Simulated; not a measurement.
# Am2P2, r2SCAN: a self-consistent calculation at fixed positions

Program: an electronic-structure code (development build), plane waves with its own PAW datasets. The cell is a known structure type with other elements put in, at an estimated volume. It was generated, and needn't be a real material.

## Input

Lengths are in Å, energies in eV and positions fractional. Keys for the starting density, mixing and convergence are left out.

```yaml
crystal:
  lattice:
    - [5.91326774, 2.95663387, 2.95663387]
    - [2.95663387, 5.91326774, 2.95663387]
    - [2.95663387, 2.95663387, 5.91326774]
  atoms:
    - { symbol: Am, position: [0.0, 0.0, 0.0], spin: 6.0 }
    - { symbol: Am, position: [0.5, 0.5, 0.5], spin: 6.0 }
    - { symbol: P, position: [0.25, 0.25, 0.25] }
    - { symbol: P, position: [0.75, 0.75, 0.75] }
kpoints:
  mp_grid: { grid: [5, 5, 5], shift: [0.5, 0.5, 0.5] }
magnetization:
  spin_polarized: true
scf:
  occupations: { method: fermi_dirac }
hamiltonian:
  pseudopotentials: { kind: paw }
  xc: r2scan
basis:
  ecutwfc: 500
```

## Result

- Free energy: -32765.8291 eV per cell, -8191.4573 eV per atom (its zero depends on the PAW datasets)
- Energy extrapolated to zero smearing: -32765.7357 eV per cell
- Valence electrons: 44
- k-points at the start of the run: 19
- Spin: collinear
- Total spin moment of the cell: about 12.0 μB

Electrons near each atom are the smooth valence density's integral over a sphere (radii in Å: Am 1.40, P 1.39). The spheres may overlap, only waves up to 11 Å⁻¹ are summed, and the values aren't ionic charges. The spin moments are the program's own, from other spheres that don't overlap.

| Atom | Electrons | Spin moment, μB |
|---|---|---|
| Am 1 | 14.30 | 6.03 |
| Am 2 | 14.30 | 6.03 |
| P 3 | 4.56 | -0.32 |
| P 4 | 4.56 | -0.32 |

Long-wave Fourier components of the smooth valence density, as the integral over the cell of the density times exp(-iG·r), in electrons:

| h k l | d, Å | Re | Im |
|---|---|---|---|
| 2 2 2 | 3.414 | 14.9 | 0.00 |
| 1 0 1 | 3.414 | 14.9 | 0.00 |
| 1 1 0 | 3.414 | 14.9 | 0.00 |
| 0 1 1 | 3.414 | 14.9 | 0.00 |
| 2 1 1 | 2.957 | 20.5 | 0.00 |
| 1 1 2 | 2.957 | 20.5 | 0.00 |
| 1 2 1 | 2.957 | 20.5 | 0.00 |
| 3 2 3 | 2.091 | 11.0 | 0.00 |
| 1 0 -1 | 2.091 | 11.0 | 0.00 |
| 1 -1 0 | 2.091 | 11.0 | 0.00 |
| 3 3 2 | 2.091 | 11.0 | 0.00 |
| 0 1 -1 | 2.091 | 11.0 | 0.00 |
| 2 3 3 | 2.091 | 11.0 | 0.00 |
| 3 1 2 | 1.783 | 7.31 | 0.00 |

This state isn't known to be the ground state. An open f shell has many self-consistent states, and a run often ends in a higher one.
